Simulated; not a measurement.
# BiAgCs2Br6, PBE: a self-consistent calculation at fixed positions

Program: an electronic-structure code (development build), plane waves with its own PAW datasets. The cell is strained, with displaced atoms. It was generated, and needn't be a real material.

## Input

Lengths are in Å, energies in eV and positions fractional. Keys for the starting density, mixing and convergence are left out.

```yaml
crystal:
  lattice:
    - [-0.161373, 5.565761, 5.42788]
    - [5.641715, -0.049321, 5.315828]
    - [5.591763, 5.403757, 0.000631]
  atoms:
    - { symbol: Bi, position: [0.992025, 0.021727, 0.924975] }
    - { symbol: Ag, position: [0.498421, 0.54892, 0.4514] }
    - { symbol: Cs, position: [0.204576, 0.254953, 0.230306] }
    - { symbol: Cs, position: [0.697794, 0.784461, 0.721103] }
    - { symbol: Br, position: [0.27935, 0.722973, 0.25684] }
    - { symbol: Br, position: [0.247993, 0.709766, 0.754702] }
    - { symbol: Br, position: [0.783784, 0.25458, 0.742671] }
    - { symbol: Br, position: [0.749778, 0.245544, 0.230374] }
    - { symbol: Br, position: [0.231107, 0.22398, 0.752116] }
    - { symbol: Br, position: [0.789335, 0.745545, 0.259486] }
kpoints:
  mp_grid: { grid: [3, 3, 3], shift: [0.5, 0.5, 0.5] }
magnetization:
  spin_polarized: false
scf:
  occupations: { method: fermi_dirac }
  lower_state_search: "off"
hamiltonian:
  pseudopotentials: { kind: paw }
  xc: pbe
basis:
  ecutwfc: 420
```

## Result

- Free energy: -48034.6380 eV per cell, -4803.4638 eV per atom (its zero depends on the PAW datasets)
- Energy extrapolated to zero smearing: -48034.6379 eV per cell
- Valence electrons: 94
- k-points at the start of the run: 14
- Spin: not polarised

Electrons near each atom are the smooth valence density's integral over a sphere (radii in Å: Bi 1.40, Ag 1.40, Cs 1.40, Br 1.40). The spheres may overlap, only waves up to 11 Å⁻¹ are summed, and the values aren't ionic charges.

| Atom | Electrons |
|---|---|
| Bi 1 | 13.17 |
| Ag 2 | 18.13 |
| Cs 3 | 6.68 |
| Cs 4 | 6.69 |
| Br 5 | 6.25 |
| Br 6 | 6.12 |
| Br 7 | 6.46 |
| Br 8 | 6.08 |
| Br 9 | 6.25 |
| Br 10 | 6.18 |

Long-wave Fourier components of the smooth valence density, as its integral over the cell times exp(-iG·r), in electrons:

| h k l | d, Å | Re | Im |
|---|---|---|---|
| 1 0 0 | 6.541 | -2.53 | 0.10 |
| 0 1 0 | 6.364 | -4.37 | 3.37 |
| 1 1 1 | 6.299 | -2.58 | 3.92 |
| 0 0 1 | 6.294 | -5.44 | 0.16 |
| 0 1 1 | 5.694 | 26.5 | 2.94 |
| 1 0 1 | 5.506 | 25.9 | 7.18 |
| 1 1 0 | 5.370 | 26.3 | -8.17 |
| 1 -1 0 | 4.034 | 24.1 | 12.6 |
| 1 0 -1 | 3.945 | 23.6 | -8.06 |
| 1 1 2 | 3.886 | 19.9 | 14.9 |
| 2 1 1 | 3.884 | 23.6 | 14.6 |
| 1 2 1 | 3.869 | 24.7 | -3.93 |
| 0 1 -1 | 3.806 | 20.0 | -17.2 |
| 1 -1 -1 | 3.466 | -3.99 | -2.59 |

This state isn't known to be the ground state.
